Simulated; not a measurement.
# Sb4As2S4, a composed functional: a self-consistent calculation at fixed positions

Program: an electronic-structure code (development build), plane waves with its own PAW datasets. The cell is disordered. It was generated, and needn't be a real material.

## Input

Lengths are in Å, energies in eV and positions fractional. Keys for the starting density, mixing and convergence are left out.

```yaml
crystal:
  lattice:
    - [7.584856, 0.236781, -1.180507]
    - [0.000626, 5.624753, 0.227421]
    - [0.431353, -0.128899, 6.28901]
  atoms:
    - { symbol: Sb, position: [0.679885, 0.114881, 0.205015] }
    - { symbol: Sb, position: [0.105153, 0.692946, 0.60489] }
    - { symbol: Sb, position: [0.688078, 0.803002, 0.652763] }
    - { symbol: Sb, position: [0.002088, 0.101362, 0.916211] }
    - { symbol: As, position: [0.420172, 0.413997, 0.446972] }
    - { symbol: As, position: [0.313591, 0.944984, 0.265463] }
    - { symbol: S, position: [0.036109, 0.235576, 0.39026] }
    - { symbol: S, position: [0.543955, 0.620244, 0.058131] }
    - { symbol: S, position: [0.382787, 0.197848, 0.859987] }
    - { symbol: S, position: [0.186064, 0.531288, 0.06724] }
kpoints:
  mp_grid: { grid: [3, 3, 3], shift: [0.0, 0.5, 0.5] }
magnetization:
  spin_polarized: false
scf:
  occupations: { method: cold, width: 0.1782 }
  lower_state_search: "off"
hamiltonian:
  pseudopotentials: { kind: paw }
  xc: { exchange: { b88: 0.66, pbe: 0.34 }, correlation: pbe }
basis:
  ecutwfc: 420
```

## Result

- Free energy: -39330.7809 eV per cell, -3933.0781 eV per atom (its zero depends on the PAW datasets)
- Energy extrapolated to zero smearing: -39330.7885 eV per cell
- Valence electrons: 114
- k-points at the start of the run: 14
- Spin: not polarised

Electrons near each atom are the smooth valence density's integral over a sphere (radii in Å: Sb 1.40, As 1.40, S 1.32). The spheres may overlap, only waves up to 11 Å⁻¹ are summed, and the values aren't ionic charges.

| Atom | Electrons |
|---|---|
| Sb 1 | 12.81 |
| Sb 2 | 12.81 |
| Sb 3 | 12.82 |
| Sb 4 | 12.83 |
| As 5 | 13.60 |
| As 6 | 13.60 |
| S 7 | 5.04 |
| S 8 | 5.00 |
| S 9 | 4.99 |
| S 10 | 5.00 |

Long-wave Fourier components of the smooth valence density, as its integral over the cell times exp(-iG·r), in electrons:

| h k l | d, Å | Re | Im |
|---|---|---|---|
| 1 0 0 | 7.648 | -6.09 | -11.3 |
| 0 0 1 | 6.280 | -8.33 | -8.22 |
| 0 1 0 | 5.626 | 14.0 | 0.51 |
| 1 0 -1 | 5.075 | 14.4 | -11.5 |
| 1 0 1 | 4.659 | 0.02 | 21.9 |
| 1 1 0 | 4.591 | 6.84 | 11.1 |
| 1 -1 0 | 4.476 | 5.84 | 8.69 |
| 0 1 1 | 4.237 | -1.07 | -19.9 |
| 0 1 -1 | 4.145 | 28.6 | -5.21 |
| 2 0 0 | 3.824 | 1.25 | -10.5 |
| 1 -1 -1 | 3.769 | 1.70 | -10.9 |
| 1 1 -1 | 3.768 | 9.69 | -5.33 |
| 1 1 1 | 3.647 | 1.31 | -22.6 |
| 1 -1 1 | 3.532 | -5.28 | 24.7 |

This state isn't known to be the ground state.
